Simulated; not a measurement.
# Si4Cu4Tb3, PBE: a self-consistent calculation at fixed positions

Program: an electronic-structure code (development build), plane waves with its own PAW datasets. The cell matches entry 1532699 of the Crystallography Open Database, at 0.985 times its volume per atom.

## Input

Lengths are in Å, energies in eV and positions fractional. Keys for the starting density, mixing and convergence are left out.

```yaml
crystal:
  lattice:
    - [0.0, 0.0, 4.100107]
    - [0.0, -6.490923, 0.0]
    - [6.805321, 3.245462, -2.050053]
  atoms:
    - { symbol: Si, position: [0.215, 0.715, 0.43] }
    - { symbol: Si, position: [0.785, 0.285, 0.57] }
    - { symbol: Cu, position: [0.331, 0.147, 0.662] }
    - { symbol: Cu, position: [0.669, 0.853, 0.338] }
    - { symbol: Cu, position: [0.331, 0.515, 0.662] }
    - { symbol: Cu, position: [0.669, 0.485, 0.338] }
    - { symbol: Si, position: [0.5, 0.838, 0.0] }
    - { symbol: Si, position: [0.5, 0.162, 1.0] }
    - { symbol: Tb, position: [0.123, 0.123, 0.246] }
    - { symbol: Tb, position: [0.877, 0.877, 0.754] }
    - { symbol: Tb, position: [0.0, 0.5, 0.0] }
kpoints:
  mp_grid: { grid: [5, 3, 3], shift: [0.0, 0.0, 0.0] }
magnetization:
  spin_polarized: false
scf:
  occupations: { method: fermi_dirac }
  lower_state_search: "off"
hamiltonian:
  pseudopotentials: { kind: paw }
  xc: pbe
basis:
  ecutwfc: 420
```

## Result

- Free energy: -58865.4345 eV per cell, -5351.4031 eV per atom (its zero depends on the PAW datasets)
- Energy extrapolated to zero smearing: -58864.2271 eV per cell
- Valence electrons: 149
- k-points at the start of the run: 16
- Spin: not polarised

Electrons near each atom are the smooth valence density's integral over a sphere (radii in Å: Si 1.40, Cu 1.40, Tb 1.40). The spheres may overlap, only waves up to 11 Å⁻¹ are summed, and the values aren't ionic charges.

| Atom | Electrons |
|---|---|
| Si 1 | 3.52 |
| Si 2 | 3.52 |
| Cu 3 | 18.78 |
| Cu 4 | 18.78 |
| Cu 5 | 18.78 |
| Cu 6 | 18.78 |
| Si 7 | 3.84 |
| Si 8 | 3.84 |
| Tb 9 | 17.04 |
| Tb 10 | 17.04 |
| Tb 11 | 16.89 |

Long-wave Fourier components of the smooth valence density, as its integral over the cell times exp(-iG·r), in electrons:

| h k l | d, Å | Re | Im |
|---|---|---|---|
| 0 0 1 | 6.805 | -19.2 | 0.00 |
| 0 1 0 | 5.859 | -4.86 | 0.00 |
| 0 1 -1 | 5.859 | -4.86 | 0.00 |
| 1 0 0 | 3.926 | -0.73 | 0.00 |
| 1 0 -1 | 3.926 | -0.73 | 0.00 |
| 0 1 1 | 3.719 | -2.10 | 0.00 |
| 0 1 -2 | 3.719 | -2.10 | 0.00 |
| 1 1 -1 | 3.466 | 33.0 | 0.00 |
| 1 -1 0 | 3.466 | 33.0 | 0.00 |
| 0 0 2 | 3.403 | -35.3 | 0.00 |
| 0 2 -1 | 3.245 | -2.15 | 0.00 |
| 1 1 0 | 3.089 | -22.9 | 0.00 |
| 1 1 -2 | 3.089 | -22.9 | 0.00 |
| 1 -1 1 | 3.089 | -22.9 | 0.00 |

This state isn't known to be the ground state.
